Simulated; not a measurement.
# K6B2P4, r2SCAN: a self-consistent calculation at fixed positions

Program: an electronic-structure code (development build), plane waves with its own PAW datasets. The cell matches entry 8103458 of the Crystallography Open Database, at 0.982 times its volume per atom.

## Input

Lengths are in Å, energies in eV and positions fractional. Keys for the starting density, mixing and convergence are left out.

```yaml
crystal:
  lattice:
    - [4.653421, 4.420799, 0.0]
    - [4.653421, -4.420799, 0.0]
    - [3.208753, 0.0, -8.365629]
  atoms:
    - { symbol: K, position: [0.15584, 0.25552, 0.51826] }
    - { symbol: K, position: [0.74448, 0.84416, 0.98174] }
    - { symbol: K, position: [0.84416, 0.74448, 0.48174] }
    - { symbol: K, position: [0.25552, 0.15584, 0.01826] }
    - { symbol: B, position: [0.71851, 0.28149, 0.75] }
    - { symbol: B, position: [0.28149, 0.71851, 0.25] }
    - { symbol: K, position: [0.34576, 0.65424, 0.75] }
    - { symbol: K, position: [0.65424, 0.34576, 0.25] }
    - { symbol: P, position: [0.59556, 0.15006, 0.64501] }
    - { symbol: P, position: [0.84994, 0.40444, 0.85499] }
    - { symbol: P, position: [0.40444, 0.84994, 0.35499] }
    - { symbol: P, position: [0.15006, 0.59556, 0.14501] }
kpoints:
  mp_grid: { grid: [3, 3, 2], shift: [0.5, 0.5, 0.5] }
magnetization:
  spin_polarized: false
scf:
  occupations: { method: methfessel_paxton, width: 0.0204 }
  lower_state_search: "off"
hamiltonian:
  pseudopotentials: { kind: paw }
  xc: r2scan
basis:
  ecutwfc: 500
```

## Result

- Free energy: -12611.2282 eV per cell, -1050.9357 eV per atom (its zero depends on the PAW datasets)
- Energy extrapolated to zero smearing: -12611.2282 eV per cell
- Valence electrons: 80
- k-points at the start of the run: 6
- Spin: not polarised

Electrons near each atom are the smooth valence density's integral over a sphere (radii in Å: K 1.40, B 1.15, P 1.39). The spheres may overlap, only waves up to 11 Å⁻¹ are summed, and the values aren't ionic charges.

| Atom | Electrons |
|---|---|
| K 1 | 7.84 |
| K 2 | 7.84 |
| K 3 | 7.84 |
| K 4 | 7.84 |
| B 5 | 3.14 |
| B 6 | 3.14 |
| K 7 | 7.83 |
| K 8 | 7.83 |
| P 9 | 4.73 |
| P 10 | 4.73 |
| P 11 | 4.73 |
| P 12 | 4.73 |

Long-wave Fourier components of the smooth valence density, as the integral over the cell of the density times exp(-iG·r), in electrons:

| h k l | d, Å | Re | Im |
|---|---|---|---|
| 0 1 0 | 6.197 | -3.69 | 0.00 |
| 1 0 0 | 6.197 | -3.69 | 0.00 |
| 1 0 1 | 5.729 | -3.44 | 0.00 |
| 0 1 1 | 5.729 | 3.44 | 0.00 |
| 1 0 -1 | 4.464 | -1.11 | 0.00 |
| 0 1 -1 | 4.464 | 1.11 | 0.00 |
| 1 -1 0 | 4.421 | 0.17 | 0.00 |
| 1 1 0 | 4.345 | -5.44 | 0.00 |
| 0 0 2 | 4.183 | 5.02 | 0.00 |
| 1 0 2 | 3.969 | 7.85 | 0.00 |
| 0 1 2 | 3.969 | 7.85 | 0.00 |
| 1 -1 1 | 3.909 | -8.68 | 0.00 |
| 1 -1 -1 | 3.909 | 8.68 | 0.00 |
| 1 1 2 | 3.760 | -27.1 | 0.00 |

This state isn't known to be the ground state.
